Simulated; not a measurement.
# RbIBr3In4N, r2SCAN: a self-consistent calculation at fixed positions

Program: an electronic-structure code (development build), plane waves with its own PAW datasets. The cell is a stack of two films. It was generated, and needn't be a real material.

## Input

Lengths are in Å, energies in eV and positions fractional. Keys for the starting density, mixing and convergence are left out.

```yaml
crystal:
  lattice:
    - [5.037116, -0.02547, 0.007235]
    - [0.02547, -5.043091, -0.002558]
    - [0.015886, 0.005616, 11.04613]
  atoms:
    - { symbol: Rb, position: [0.501114, 0.765038, 0.409861] }
    - { symbol: I, position: [0.998824, 0.268362, 0.137746] }
    - { symbol: Br, position: [0.499144, 0.271087, 0.135668] }
    - { symbol: Br, position: [0.006798, 0.264469, 0.4108] }
    - { symbol: Br, position: [0.006803, 0.767393, 0.13919] }
    - { symbol: In, position: [0.778744, 0.684985, 0.85711] }
    - { symbol: "N", position: [0.278784, 0.181894, 0.66845] }
    - { symbol: In, position: [0.280103, 0.678564, 0.667758] }
    - { symbol: In, position: [0.769137, 0.184726, 0.666299] }
    - { symbol: In, position: [0.278456, 0.19175, 0.859183] }
kpoints:
  mp_grid: { grid: [4, 4, 2], shift: [0.5, 0.0, 0.5] }
magnetization:
  spin_polarized: false
scf:
  occupations: { method: fermi_dirac }
  lower_state_search: "off"
hamiltonian:
  pseudopotentials: { kind: paw }
  xc: r2scan
basis:
  ecutwfc: 500
```

## Result

- Free energy: -42014.5002 eV per cell, -4201.4500 eV per atom (its zero depends on the PAW datasets)
- Energy extrapolated to zero smearing: -42014.4361 eV per cell
- Valence electrons: 104
- k-points at the start of the run: 16
- Spin: not polarised

Electrons near each atom are the smooth valence density's integral over a sphere (radii in Å: Rb 1.40, I 1.40, Br 1.40, In 1.40, N 1.02). The spheres may overlap, only waves up to 11 Å⁻¹ are summed, and the values aren't ionic charges.

| Atom | Electrons |
|---|---|
| Rb 1 | 7.46 |
| I 2 | 15.35 |
| Br 3 | 6.33 |
| Br 4 | 6.10 |
| Br 5 | 6.26 |
| In 6 | 11.30 |
| N 7 | 4.62 |
| In 8 | 11.35 |
| In 9 | 11.28 |
| In 10 | 11.46 |

Long-wave Fourier components of the smooth valence density, as its integral over the cell times exp(-iG·r), in electrons:

| h k l | d, Å | Re | Im |
|---|---|---|---|
| 0 0 1 | 11.046 | 7.26 | 14.6 |
| 0 0 2 | 5.523 | -16.3 | -15.0 |
| 0 1 0 | 5.043 | -0.48 | -16.8 |
| 1 0 0 | 5.037 | 10.9 | -4.68 |
| 0 1 -1 | 4.589 | 3.60 | -9.75 |
| 1 0 1 | 4.588 | 13.5 | -8.68 |
| 0 1 1 | 4.586 | -7.83 | -5.63 |
| 1 0 -1 | 4.578 | 6.66 | 12.5 |
| 1 0 2 | 3.727 | -4.98 | -9.75 |
| 0 1 -2 | 3.726 | 15.6 | 3.64 |
| 0 1 2 | 3.722 | -15.9 | 3.73 |
| 1 0 -2 | 3.716 | 1.30 | 13.1 |
| 0 0 3 | 3.682 | -9.54 | -11.4 |
| 1 1 0 | 3.582 | -5.30 | -12.7 |

This state isn't known to be the ground state.
